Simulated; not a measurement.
# HfC, a composed functional: a self-consistent calculation at fixed positions

Program: an electronic-structure code (development build), plane waves with its own PAW datasets. The cell is a known structure type with other elements put in, at an estimated volume. It was generated, and needn't be a real material.

## Input

Lengths are in Å, energies in eV and positions fractional. Keys for the starting density, mixing and convergence are left out.

```yaml
crystal:
  lattice:
    - [0.0, 2.337939, 2.337939]
    - [2.337939, 0.0, 2.337939]
    - [2.337939, 2.337939, 0.0]
  atoms:
    - { symbol: Hf, position: [0.0, 0.0, 0.0] }
    - { symbol: C, position: [0.5, 0.5, 0.5] }
kpoints:
  mp_grid: { grid: [4, 4, 4], shift: [0, 0, 0] }
magnetization:
  spin_polarized: false
scf:
  occupations: { method: fermi_dirac }
hamiltonian:
  pseudopotentials: { kind: paw }
  xc:
    exchange: pbe
    correlation: pbe
    exx: { coeff: 0.376, omega: 0.315 }
basis:
  ecutwfc: 420
```

## Result

The hybrid ran on the mesh above. Its free energy and density were then corrected to a 7×7×7 mesh, by adding the change that a PBE run showed between the two meshes.

- Free energy: -15974.8027 eV per cell, -7987.4014 eV per atom (its zero depends on the PAW datasets)
- Valence electrons: 30
- k-points at the start of the run: 8
- Spin: not polarised

Electrons near each atom are the smooth valence density's integral over a sphere (radii in Å: Hf 1.40, C 1.06). The spheres may overlap, only waves up to 11 Å⁻¹ are summed, and the values aren't ionic charges.

| Atom | Electrons |
|---|---|
| Hf 1 | 24.15 |
| C 2 | 3.93 |

Long-wave Fourier components of the smooth valence density, as its integral over the cell times exp(-iG·r), in electrons:

| h k l | d, Å | Re | Im |
|---|---|---|---|
| 0 0 1 | 2.700 | 13.9 | 0.00 |
| 0 1 0 | 2.700 | 13.9 | 0.00 |
| 1 0 0 | 2.700 | 13.9 | 0.00 |
| 1 1 1 | 2.700 | 13.9 | 0.00 |
| 0 1 1 | 2.338 | 16.0 | 0.00 |
| 1 0 1 | 2.338 | 16.0 | 0.00 |
| 1 1 0 | 2.338 | 16.0 | 0.00 |
| 0 1 -1 | 1.653 | 9.94 | 0.00 |
| 1 0 -1 | 1.653 | 9.94 | 0.00 |
| 1 1 2 | 1.653 | 9.94 | 0.00 |
| 1 2 1 | 1.653 | 9.94 | 0.00 |
| 1 -1 0 | 1.653 | 9.94 | 0.00 |
| 2 1 1 | 1.653 | 9.94 | 0.00 |
| 0 1 2 | 1.410 | 6.64 | 0.00 |

This state isn't known to be the ground state.
